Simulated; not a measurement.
# As, r2SCAN: a self-consistent calculation at fixed positions

Program: an electronic-structure code (development build), plane waves with its own PAW datasets. The system is an isolated atom, molecule or cluster in a periodic box.

## Input

Lengths are in Å, energies in eV and positions fractional. Keys for the starting density, mixing and convergence are left out.

```yaml
crystal:
  lattice:
    - [11.585071, 0.0, 0.0]
    - [0.0, 8.566655, 0.0]
    - [0.0, 0.0, 11.069078]
  atoms:
    - { symbol: As, position: [0.727966, 0.241559, 0.414807] }
kpoints:
  mp_grid: { grid: [1, 1, 1], shift: [0.0, 0.0, 0.0] }
magnetization:
  spin_polarized: false
scf:
  occupations: { method: fermi_dirac }
  lower_state_search: "off"
hamiltonian:
  pseudopotentials: { kind: paw }
  xc: r2scan
basis:
  ecutwfc: 500
```

## Result

- Free energy: -4859.8381 eV per cell, -4859.8381 eV per atom (its zero depends on the PAW datasets)
- Energy extrapolated to zero smearing: -4859.6302 eV per cell
- Valence electrons: 15
- k-points at the start of the run: 1
- Spin: not polarised

Electrons near each atom are the smooth valence density's integral over a sphere (radii in Å: As 1.40). The spheres may overlap, only waves up to 11 Å⁻¹ are summed, and the values aren't ionic charges.

| Atom | Electrons |
|---|---|
| As 1 | 13.43 |

Long-wave Fourier components of the smooth valence density, as its integral over the cell times exp(-iG·r), in electrons:

| h k l | d, Å | Re | Im |
|---|---|---|---|
| 1 0 0 | 11.585 | -2.00 | 14.3 |
| 0 0 1 | 11.069 | -12.4 | -7.36 |
| 0 1 0 | 8.567 | 0.75 | -14.1 |
| 1 0 1 | 8.003 | 8.71 | -10.9 |
| 1 0 -1 | 8.003 | -5.39 | -12.9 |
| 1 1 0 | 6.888 | 13.4 | 2.59 |
| 1 -1 0 | 6.888 | -13.6 | -1.16 |
| 0 1 1 | 6.775 | -7.54 | 11.3 |
| 0 1 -1 | 6.775 | 6.30 | 12.0 |
| 1 1 1 | 5.848 | -9.84 | -8.75 |
| 1 1 -1 | 5.848 | -12.4 | 4.44 |
| 1 -1 1 | 5.848 | 10.7 | 7.66 |
| 1 -1 -1 | 5.848 | 11.9 | -5.72 |
| 2 0 0 | 5.793 | -12.6 | -3.59 |

This state isn't known to be the ground state.
